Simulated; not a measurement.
# O6USb2, a composed functional: a self-consistent calculation at fixed positions

Program: an electronic-structure code (development build), plane waves with its own PAW datasets. The cell matches entry 1535300 of the Crystallography Open Database, at 1.027 times its volume per atom.

## Input

Lengths are in Å, energies in eV and positions fractional. Keys for the starting density, mixing and convergence are left out.

```yaml
crystal:
  lattice:
    - [6.80487508, 2.01946901, 0.0]
    - [6.80487508, -2.01946901, 0.0]
    - [1.26946988, 0.0, -5.02981661]
  atoms:
    - { symbol: O, position: [0.4171, 0.4171, 0.8339] }
    - { symbol: O, position: [0.5829, 0.5829, 0.1661] }
    - { symbol: O, position: [0.6963, 0.6963, 0.5987] }
    - { symbol: O, position: [0.3037, 0.3037, 0.4013] }
    - { symbol: U, position: [0.5, 0.5, 0.5] }
    - { symbol: O, position: [0.9309, 0.9309, 0.3798] }
    - { symbol: O, position: [0.0691, 0.0691, 0.6202] }
    - { symbol: Sb, position: [0.80844, 0.80844, 0.24275] }
    - { symbol: Sb, position: [0.19156, 0.19156, 0.75725] }
kpoints:
  mp_grid: { grid: [5, 5, 4], shift: [0.0, 0.0, 0.0] }
magnetization:
  spin_polarized: false
scf:
  occupations: { method: tetrahedron }
  lower_state_search: "off"
hamiltonian:
  pseudopotentials: { kind: paw }
  xc:
    exchange: { pbe: { weight: 1.0, kappa: 1.22, mu: 0.139 } }
    correlation: pbe
basis:
  ecutwfc: 420
```

## Result

- Free energy: -30129.9648 eV per cell, -3347.7739 eV per atom (its zero depends on the PAW datasets)
- Valence electrons: 80
- k-points at the start of the run: 33
- Spin: not polarised

Electrons near each atom are the smooth valence density's integral over a sphere (radii in Å: O 0.95, U 1.40, Sb 1.40). The spheres may overlap, only waves up to 11 Å⁻¹ are summed, and the values aren't ionic charges.

| Atom | Electrons |
|---|---|
| O 1 | 5.78 |
| O 2 | 5.78 |
| O 3 | 5.71 |
| O 4 | 5.71 |
| U 5 | 11.82 |
| O 6 | 5.71 |
| O 7 | 5.71 |
| Sb 8 | 13.25 |
| Sb 9 | 13.25 |

Long-wave Fourier components of the smooth valence density, as the integral over the cell of the density times exp(-iG·r), in electrons:

| h k l | d, Å | Re | Im |
|---|---|---|---|
| 1 1 0 | 6.598 | -3.90 | 0.00 |
| 0 0 1 | 5.030 | -19.7 | 0.00 |
| 1 1 1 | 4.576 | 11.4 | 0.00 |
| 0 1 0 | 3.862 | -2.94 | 0.00 |
| 1 0 0 | 3.862 | -2.94 | 0.00 |
| 1 1 -1 | 3.598 | -18.3 | 0.00 |
| 2 2 0 | 3.299 | 4.18 | 0.00 |
| 0 1 1 | 3.175 | 17.3 | 0.00 |
| 1 0 1 | 3.175 | 17.3 | 0.00 |
| 2 2 1 | 3.132 | -32.3 | 0.00 |
| 2 1 0 | 2.975 | -11.1 | 0.00 |
| 1 2 0 | 2.975 | -11.1 | 0.00 |
| 0 1 -1 | 2.962 | -19.4 | 0.00 |
| 1 0 -1 | 2.962 | -19.4 | 0.00 |

This state isn't known to be the ground state.
